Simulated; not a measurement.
# Cs3Se2O8H, r2SCAN: a self-consistent calculation at fixed positions

Program: an electronic-structure code (development build), plane waves with its own PAW datasets. The cell is strained, with displaced atoms. It was generated, and needn't be a real material.

## Input

Lengths are in Å, energies in eV and positions fractional. Keys for the starting density, mixing and convergence are left out.

```yaml
crystal:
  lattice:
    - [5.410577, 3.180037, 0.005244]
    - [5.426357, -3.206961, 0.008402]
    - [3.200382, -0.004112, -7.801088]
  atoms:
    - { symbol: Cs, position: [0.999794, 0.998573, 0.987985] }
    - { symbol: Cs, position: [0.197276, 0.194961, 0.395871] }
    - { symbol: Cs, position: [0.800088, 0.798024, 0.606874] }
    - { symbol: Se, position: [0.44818, 0.423649, 0.774844] }
    - { symbol: Se, position: [0.583646, 0.557388, 0.245727] }
    - { symbol: O, position: [0.685205, 0.289197, 0.308967] }
    - { symbol: O, position: [0.72871, 0.296615, 0.70413] }
    - { symbol: O, position: [0.300645, 0.720855, 0.69811] }
    - { symbol: O, position: [0.275784, 0.704466, 0.320428] }
    - { symbol: O, position: [0.395417, 0.382399, 0.983841] }
    - { symbol: O, position: [0.587394, 0.59913, 0.022059] }
    - { symbol: O, position: [0.281037, 0.250813, 0.73274] }
    - { symbol: O, position: [0.701545, 0.718776, 0.259694] }
    - { symbol: H, position: [0.497462, 0.502267, 0.002017] }
kpoints:
  mp_grid: { grid: [4, 4, 3], shift: [0.5, 0.5, 0.0] }
magnetization:
  spin_polarized: false
scf:
  occupations: { method: fermi_dirac, width: 0.045 }
  lower_state_search: "off"
hamiltonian:
  pseudopotentials: { kind: paw }
  xc: r2scan
basis:
  ecutwfc: 500
```

## Result

- Free energy: -32574.2930 eV per cell, -2326.7352 eV per atom (its zero depends on the PAW datasets)
- Energy extrapolated to zero smearing: -32574.2930 eV per cell
- Valence electrons: 108
- k-points at the start of the run: 24
- Spin: not polarised

Electrons near each atom are the smooth valence density's integral over a sphere (radii in Å: Cs 1.40, Se 1.40, O 0.95, H 0.66). The spheres may overlap, only waves up to 11 Å⁻¹ are summed, and the values aren't ionic charges.

| Atom | Electrons |
|---|---|
| Cs 1 | 6.71 |
| Cs 2 | 6.69 |
| Cs 3 | 6.69 |
| Se 4 | 18.03 |
| Se 5 | 18.89 |
| O 6 | 6.11 |
| O 7 | 5.95 |
| O 8 | 5.78 |
| O 9 | 5.75 |
| O 10 | 5.89 |
| O 11 | 5.83 |
| O 12 | 5.49 |
| O 13 | 5.89 |
| H 14 | 0.94 |

Long-wave Fourier components of the smooth valence density, as its integral over the cell times exp(-iG·r), in electrons:

| h k l | d, Å | Re | Im |
|---|---|---|---|
| 0 0 1 | 7.805 | 1.70 | 0.72 |
| 0 1 0 | 5.400 | -30.7 | -1.78 |
| 1 0 0 | 5.375 | -32.8 | 1.46 |
| 1 1 1 | 5.210 | -14.1 | 2.20 |
| 1 1 0 | 5.016 | 29.4 | -2.14 |
| 0 1 1 | 4.934 | 9.08 | 0.92 |
| 1 0 1 | 4.920 | 8.07 | 0.74 |
| 0 1 -1 | 4.071 | -21.6 | -3.80 |
| 1 0 -1 | 4.058 | -21.5 | -0.64 |
| 0 0 2 | 3.903 | -31.7 | 4.37 |
| 1 1 2 | 3.871 | -16.6 | 7.68 |
| 1 1 -1 | 3.639 | 30.3 | 1.17 |
| 0 1 2 | 3.520 | 30.4 | -1.04 |
| 1 0 2 | 3.517 | 31.4 | -5.72 |

This state isn't known to be the ground state.
